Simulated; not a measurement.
# Zn15O16, r2SCAN: a self-consistent calculation at fixed positions

Program: an electronic-structure code (development build), plane waves with its own PAW datasets. The cell is a crystal's, with a point defect. It was generated, and needn't be a real material.

## Input

Lengths are in Å, energies in eV and positions fractional. Keys for the starting density, mixing and convergence are left out.

```yaml
crystal:
  lattice:
    - [6.44514892, 0.0, 0.0]
    - [-3.22257446, 5.5816627, 0.0]
    - [0.0, 0.0, 10.40891551]
  atoms:
    - { symbol: Zn, position: [0.166666667, 0.833333333, 0.5] }
    - { symbol: Zn, position: [0.166666667, 0.333333333, 0.0] }
    - { symbol: Zn, position: [0.166666667, 0.333333333, 0.5] }
    - { symbol: Zn, position: [0.666666667, 0.833333333, 0.0] }
    - { symbol: Zn, position: [0.666666667, 0.833333333, 0.5] }
    - { symbol: Zn, position: [0.666666667, 0.333333333, 0.0] }
    - { symbol: Zn, position: [0.666666667, 0.333333333, 0.5] }
    - { symbol: Zn, position: [0.333333333, 0.666666667, 0.25] }
    - { symbol: Zn, position: [0.333333333, 0.666666667, 0.75] }
    - { symbol: Zn, position: [0.333333333, 0.166666667, 0.25] }
    - { symbol: Zn, position: [0.333333333, 0.166666667, 0.75] }
    - { symbol: Zn, position: [0.833333333, 0.666666667, 0.25] }
    - { symbol: Zn, position: [0.833333333, 0.666666667, 0.75] }
    - { symbol: Zn, position: [0.833333333, 0.166666667, 0.25] }
    - { symbol: Zn, position: [0.833333333, 0.166666667, 0.75] }
    - { symbol: O, position: [0.166666667, 0.833333333, 0.192406135], spin: 0.5 }
    - { symbol: O, position: [0.166666667, 0.833333333, 0.6895] }
    - { symbol: O, position: [0.166666667, 0.333333333, 0.1895] }
    - { symbol: O, position: [0.166666667, 0.333333333, 0.6895] }
    - { symbol: O, position: [0.666666667, 0.833333333, 0.1895] }
    - { symbol: O, position: [0.666666667, 0.833333333, 0.6895] }
    - { symbol: O, position: [0.666666667, 0.333333333, 0.1895] }
    - { symbol: O, position: [0.666666667, 0.333333333, 0.6895] }
    - { symbol: O, position: [0.333333333, 0.666666667, 0.4395] }
    - { symbol: O, position: [0.335900037, 0.664099963, 0.938568287], spin: 0.5 }
    - { symbol: O, position: [0.333333333, 0.166666667, 0.4395] }
    - { symbol: O, position: [0.335900037, 0.171800074, 0.938568287], spin: 0.5 }
    - { symbol: O, position: [0.833333333, 0.666666667, 0.4395] }
    - { symbol: O, position: [0.828199926, 0.664099963, 0.938568287], spin: 0.5 }
    - { symbol: O, position: [0.833333333, 0.166666667, 0.4395] }
    - { symbol: O, position: [0.833333333, 0.166666667, 0.9395] }
kpoints:
  mp_grid: { grid: [3, 3, 2], shift: [0.0, 0.0, 0.0] }
magnetization:
  spin_polarized: true
scf:
  occupations: { method: fermi_dirac, width: 0.024 }
hamiltonian:
  pseudopotentials: { kind: paw }
  xc: r2scan
basis:
  ecutwfc: 500
```

## Result

- Free energy: -58986.8762 eV per cell, -1902.8025 eV per atom (its zero depends on the PAW datasets)
- Energy extrapolated to zero smearing: -58986.8704 eV per cell
- Valence electrons: 276
- k-points at the start of the run: 6
- Spin: collinear

Electrons near each atom are the smooth valence density's integral over a sphere (radii in Å: Zn 1.40, O 0.95). The spheres may overlap, only waves up to 11 Å⁻¹ are summed, and the values aren't ionic charges. The spin moments are the program's own, from other spheres that don't overlap.

| Atom | Electrons | Spin moment, μB |
|---|---|---|
| Zn 1 | 11.89 | 0.00 |
| Zn 2 | 11.88 | 0.04 |
| Zn 3 | 11.90 | 0.00 |
| Zn 4 | 11.88 | 0.04 |
| Zn 5 | 11.90 | 0.00 |
| Zn 6 | 11.88 | 0.04 |
| Zn 7 | 11.90 | 0.00 |
| Zn 8 | 11.90 | 0.02 |
| Zn 9 | 11.90 | 0.02 |
| Zn 10 | 11.90 | 0.02 |
| Zn 11 | 11.90 | 0.02 |
| Zn 12 | 11.90 | 0.02 |
| Zn 13 | 11.90 | 0.02 |
| Zn 14 | 11.91 | 0.00 |
| Zn 15 | 11.91 | 0.00 |
| O 16 | 5.63 | 0.30 |
| O 17 | 5.76 | 0.03 |
| O 18 | 5.76 | 0.01 |
| O 19 | 5.76 | 0.02 |
| O 20 | 5.76 | 0.01 |
| O 21 | 5.76 | 0.02 |
| O 22 | 5.76 | 0.01 |
| O 23 | 5.76 | 0.02 |
| O 24 | 5.76 | 0.03 |
| O 25 | 5.61 | 0.38 |
| O 26 | 5.76 | 0.03 |
| O 27 | 5.61 | 0.38 |
| O 28 | 5.76 | 0.03 |
| O 29 | 5.61 | 0.38 |
| O 30 | 5.77 | 0.00 |
| O 31 | 5.76 | 0.02 |

Long-wave Fourier components of the smooth valence density, as its integral over the cell times exp(-iG·r), in electrons:

| h k l | d, Å | Re | Im |
|---|---|---|---|
| 0 0 1 | 10.409 | -11.6 | 0.04 |
| 0 1 0 | 5.582 | -5.51 | -9.23 |
| 1 0 0 | 5.582 | -5.51 | 9.23 |
| 1 -1 0 | 5.582 | 5.51 | 9.23 |
| 0 0 2 | 5.205 | -10.6 | 0.23 |
| 1 0 1 | 4.919 | -5.44 | 8.86 |
| 1 0 -1 | 4.919 | -5.29 | 9.16 |
| 1 -1 1 | 4.919 | 5.29 | 9.16 |
| 1 -1 -1 | 4.919 | 5.44 | 8.86 |
| 0 1 1 | 4.919 | -5.29 | -9.16 |
| 0 1 -1 | 4.919 | -5.44 | -8.86 |
| 0 1 2 | 3.807 | -4.88 | -8.44 |
| 0 1 -2 | 3.807 | -4.84 | -8.15 |
| 1 0 2 | 3.807 | -4.84 | 8.15 |

This state isn't known to be the ground state.
